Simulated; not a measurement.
# NbN, a composed functional: a self-consistent calculation at fixed positions

Program: an electronic-structure code (development build), plane waves with its own PAW datasets. The cell matches entry 1537803 of the Crystallography Open Database, at 1.067 times its volume per atom.

## Input

Lengths are in Å, energies in eV and positions fractional. Keys for the starting density, mixing and convergence are left out.

```yaml
crystal:
  lattice:
    - [0.0, 2.235432, 2.235432]
    - [2.235432, 0.0, 2.235432]
    - [2.235432, 2.235432, 0.0]
  atoms:
    - { symbol: Nb, position: [0.0, 0.0, 0.0] }
    - { symbol: "N", position: [0.5, 0.5, 0.5] }
kpoints:
  mp_grid: { grid: [4, 4, 4], shift: [0, 0, 0] }
magnetization:
  spin_polarized: false
scf:
  occupations: { method: cold, width: 0.0126 }
hamiltonian:
  pseudopotentials: { kind: paw }
  xc:
    exchange: pbe
    correlation: pbe
    exx: [{ coeff: 0.395, omega: 0.446 }, { coeff: 0.117 }]
basis:
  ecutwfc: 420
```

## Result

The hybrid ran on the mesh above. Its free energy and density were then corrected to a 7×7×7 mesh, by adding the change that a PBE run showed between the two meshes.

- Free energy: -4941.1351 eV per cell, -2470.5676 eV per atom (its zero depends on the PAW datasets)
- Valence electrons: 18
- k-points at the start of the run: 8
- Spin: not polarised

Electrons near each atom are the smooth valence density's integral over a sphere (radii in Å: Nb 1.40, N 1.02). The spheres may overlap, only waves up to 11 Å⁻¹ are summed, and the values aren't ionic charges.

| Atom | Electrons |
|---|---|
| Nb 1 | 11.52 |
| N 2 | 5.05 |

Long-wave Fourier components of the smooth valence density, as its integral over the cell times exp(-iG·r), in electrons:

| h k l | d, Å | Re | Im |
|---|---|---|---|
| 0 0 1 | 2.581 | 2.60 | 0.00 |
| 0 1 0 | 2.581 | 2.60 | 0.00 |
| 1 0 0 | 2.581 | 2.60 | 0.00 |
| 1 1 1 | 2.581 | 2.60 | 0.00 |
| 0 1 1 | 2.235 | 6.94 | 0.00 |
| 1 0 1 | 2.235 | 6.94 | 0.00 |
| 1 1 0 | 2.235 | 6.94 | 0.00 |
| 0 1 -1 | 1.581 | 3.29 | 0.00 |
| 1 0 -1 | 1.581 | 3.29 | 0.00 |
| 1 1 2 | 1.581 | 3.29 | 0.00 |
| 1 -1 0 | 1.581 | 3.29 | 0.00 |
| 1 2 1 | 1.581 | 3.29 | 0.00 |
| 2 1 1 | 1.581 | 3.29 | 0.00 |
| 0 1 2 | 1.348 | 0.50 | 0.00 |

This state isn't known to be the ground state.
